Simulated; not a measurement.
# HgAsO6, a composed functional: a self-consistent calculation at fixed positions

Program: an electronic-structure code (development build), plane waves with its own PAW datasets. The cell is a crystal's, with a point defect. It was generated, and needn't be a real material.

## Input

Lengths are in Å, energies in eV and positions fractional. Keys for the starting density, mixing and convergence are left out.

```yaml
crystal:
  lattice:
    - [4.897213, -0.02107, 0.021413]
    - [-2.466854, 4.183257, 0.015826]
    - [0.022009, 0.03149, 5.135311]
  atoms:
    - { symbol: Hg, position: [0.00783, 0.996213, 0.997822] }
    - { symbol: As, position: [0.325833, 0.666291, 0.503399] }
    - { symbol: O, position: [0.384436, 0.006801, 0.295405] }
    - { symbol: O, position: [0.000752, 0.382553, 0.285056] }
    - { symbol: O, position: [0.621919, 0.623213, 0.291563] }
    - { symbol: O, position: [0.991306, 0.614378, 0.699794] }
    - { symbol: O, position: [0.613909, 0.000863, 0.712829] }
    - { symbol: O, position: [0.38154, 0.388469, 0.707685] }
kpoints:
  mp_grid: { grid: [3, 3, 2], shift: [0, 0, 0] }
magnetization:
  spin_polarized: false
scf:
  occupations: { method: fermi_dirac }
hamiltonian:
  pseudopotentials: { kind: paw }
  xc:
    exchange: pbe
    correlation: pbe
    exx: { coeff: 0.433, omega: 0.326 }
basis:
  ecutwfc: 420
```

## Result

The hybrid ran on the mesh above. Its free energy and density were then corrected to a 4×4×4 mesh, by adding the change that a PBE run showed between the two meshes.

- Free energy: -22055.7380 eV per cell, -2756.9673 eV per atom (its zero depends on the PAW datasets)
- Valence electrons: 71
- k-points at the start of the run: 10
- Spin: not polarised

Electrons near each atom are the smooth valence density's integral over a sphere (radii in Å: Hg 1.40, As 1.40, O 0.95). The spheres may overlap, only waves up to 11 Å⁻¹ are summed, and the values aren't ionic charges.

| Atom | Electrons |
|---|---|
| Hg 1 | 18.22 |
| As 2 | 15.87 |
| O 3 | 5.46 |
| O 4 | 5.44 |
| O 5 | 5.42 |
| O 6 | 5.49 |
| O 7 | 5.43 |
| O 8 | 5.49 |

Long-wave Fourier components of the smooth valence density, as its integral over the cell times exp(-iG·r), in electrons:

| h k l | d, Å | Re | Im |
|---|---|---|---|
| 0 0 1 | 5.135 | -4.42 | 0.44 |
| 1 -1 0 | 4.240 | 4.25 | 8.52 |
| 1 0 0 | 4.207 | 5.03 | -10.7 |
| 0 1 0 | 4.172 | 4.43 | 10.2 |
| 1 0 1 | 3.277 | 19.1 | 8.46 |
| 1 -1 1 | 3.271 | 19.5 | -9.17 |
| 1 -1 -1 | 3.267 | 19.9 | -9.23 |
| 0 1 1 | 3.258 | 19.1 | -8.98 |
| 1 0 -1 | 3.233 | 18.6 | 8.73 |
| 0 1 -1 | 3.218 | 19.6 | -8.71 |
| 0 0 2 | 2.567 | -0.62 | -0.42 |
| 2 -1 0 | 2.449 | 8.99 | -0.72 |
| 1 -2 0 | 2.428 | 8.38 | -1.20 |
| 1 1 0 | 2.410 | 7.96 | 0.08 |

This state isn't known to be the ground state.
